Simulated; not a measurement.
# Ce2Ni4, r2SCAN: a self-consistent calculation at fixed positions

Program: an electronic-structure code (development build), plane waves with its own PAW datasets. The cell is a known structure type with other elements put in, at an estimated volume. It was generated, and needn't be a real material.

## Input

Lengths are in Å, energies in eV and positions fractional. Keys for the starting density, mixing and convergence are left out.

```yaml
crystal:
  lattice:
    - [0.0, 3.570448, 3.570448]
    - [3.570448, 0.0, 3.570448]
    - [3.570448, 3.570448, 0.0]
  atoms:
    - { symbol: Ce, position: [0.0, 0.0, 0.0] }
    - { symbol: Ce, position: [0.25, 0.25, 0.25] }
    - { symbol: Ni, position: [0.625, 0.625, 0.625] }
    - { symbol: Ni, position: [0.125, 0.625, 0.625] }
    - { symbol: Ni, position: [0.625, 0.625, 0.125] }
    - { symbol: Ni, position: [0.625, 0.125, 0.625] }
kpoints:
  mp_grid: { grid: [5, 5, 5], shift: [0.0, 0.0, 0.0] }
magnetization:
  spin_polarized: false
scf:
  occupations: { method: fermi_dirac, width: 0.0189 }
  lower_state_search: standard
hamiltonian:
  pseudopotentials: { kind: paw }
  xc: r2scan
basis:
  ecutwfc: 500
```

## Result

- Free energy: -36562.4234 eV per cell, -6093.7372 eV per atom (its zero depends on the PAW datasets)
- Energy extrapolated to zero smearing: -36562.4131 eV per cell
- Valence electrons: 96
- k-points at the start of the run: 10
- Spin: not polarised

Electrons near each atom are the smooth valence density's integral over a sphere (radii in Å: Ce 1.40, Ni 1.38). The spheres may overlap, only waves up to 11 Å⁻¹ are summed, and the values aren't ionic charges.

| Atom | Electrons |
|---|---|
| Ce 1 | 9.55 |
| Ce 2 | 9.55 |
| Ni 3 | 17.89 |
| Ni 4 | 17.89 |
| Ni 5 | 17.89 |
| Ni 6 | 17.89 |

Long-wave Fourier components of the smooth valence density, as its integral over the cell times exp(-iG·r), in electrons:

| h k l | d, Å | Re | Im |
|---|---|---|---|
| 0 0 1 | 4.123 | -14.8 | 14.8 |
| 0 1 0 | 4.123 | -14.8 | 14.8 |
| 1 0 0 | 4.123 | -14.8 | 14.8 |
| 1 1 1 | 4.123 | -14.8 | -14.8 |
| 0 1 -1 | 2.525 | 6.25 | 0.00 |
| 1 0 -1 | 2.525 | 6.25 | 0.00 |
| 1 1 2 | 2.525 | 6.25 | 0.00 |
| 1 2 1 | 2.525 | 6.25 | 0.00 |
| 1 -1 0 | 2.525 | 6.25 | 0.00 |
| 2 1 1 | 2.525 | 6.25 | 0.00 |
| 0 1 2 | 2.153 | 17.7 | 17.7 |
| 0 2 1 | 2.153 | 17.7 | 17.7 |
| 1 0 2 | 2.153 | 17.7 | 17.7 |
| 1 1 -1 | 2.153 | 17.7 | -17.7 |

This state isn't known to be the ground state.
